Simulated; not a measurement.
# Mg3TbH, PBEsol with spin-orbit coupling: a self-consistent calculation at fixed positions

Program: an electronic-structure code (development build), plane waves with its own PAW datasets. The cell is a crystal's, with a point defect. It was generated, and needn't be a real material.

## Input

Lengths are in Å, energies in eV and positions fractional. Keys for the starting density, mixing and convergence are left out.

```yaml
crystal:
  lattice:
    - [-0.017764, 3.761232, 3.681201]
    - [3.55677, -0.089369, 3.752806]
    - [3.493069, 3.769136, -0.025668]
  atoms:
    - { symbol: Mg, position: [0.480873, 0.495823, 0.498182] }
    - { symbol: Tb, position: [0.042747, 0.975279, 0.974902], spin: 6, spin_axis: [-0.00338, 0.71467, 0.69946] }
    - { symbol: Mg, position: [0.248264, 0.284078, 0.203433] }
    - { symbol: Mg, position: [0.755546, 0.839313, 0.672367] }
    - { symbol: H, position: [0.536013, 0.421496, 0.119616] }
kpoints:
  mp_grid: { grid: [4, 4, 4], shift: [0.5, 0.5, 0.5] }
magnetization:
  noncollinear: true
  spin_orbit: true
scf:
  occupations: { method: cold, width: 0.2691 }
hamiltonian:
  pseudopotentials: { kind: paw_fr }
  xc: pbesol
basis:
  ecutwfc: 420
```

## Result

- Free energy: -15599.6585 eV per cell, -3119.9317 eV per atom (its zero depends on the PAW datasets)
- Energy extrapolated to zero smearing: -15599.6222 eV per cell
- Valence electrons: 50
- k-points at the start of the run: 64
- Spin: spinor wavefunctions
- Total spin moment of the cell: about (-4.9, 2.2, 2.1) μB

Electrons near each atom are the smooth valence density's integral over a sphere (radii in Å: Mg 1.40, Tb 1.40, H 0.66). The spheres may overlap, only waves up to 11 Å⁻¹ are summed, and the values aren't ionic charges. The spin moments are the program's own, under a smooth weight round each atom that overlaps its neighbours', so an atom can show some of a neighbour's spin and they needn't add up to the total.

| Atom | Electrons | Spin moment (x, y, z), μB |
|---|---|---|
| Mg 1 | 8.91 | 0.01, -0.01, -0.01 |
| Tb 2 | 16.80 | -4.66, 2.13, 1.98 |
| Mg 3 | 9.08 | 0.00, 0.00, 0.00 |
| Mg 4 | 8.98 | 0.00, 0.00, 0.00 |
| H 5 | 0.64 | -0.01, 0.00, 0.00 |

Long-wave Fourier components of the smooth valence density, as its integral over the cell times exp(-iG·r), in electrons:

| h k l | d, Å | Re | Im |
|---|---|---|---|
| 0 1 0 | 4.341 | 8.00 | 0.55 |
| 0 0 1 | 4.240 | 5.07 | 0.97 |
| 1 0 0 | 4.233 | 5.29 | -4.61 |
| 1 1 1 | 4.207 | 5.27 | -1.00 |
| 1 0 1 | 3.808 | 6.24 | -5.60 |
| 1 1 0 | 3.729 | 7.56 | 5.80 |
| 0 1 1 | 3.533 | 3.94 | 4.37 |
| 0 1 -1 | 2.699 | 26.3 | -9.68 |
| 2 1 1 | 2.631 | 29.1 | -0.31 |
| 1 -1 0 | 2.619 | 28.6 | 0.75 |
| 1 2 1 | 2.580 | 27.5 | -1.72 |
| 1 1 2 | 2.562 | 28.7 | 7.39 |
| 1 0 -1 | 2.549 | 27.0 | -8.84 |
| 1 -1 1 | 2.309 | 0.51 | -5.78 |

This state isn't known to be the ground state. An open f shell has many self-consistent states, and a run often ends in a higher one.
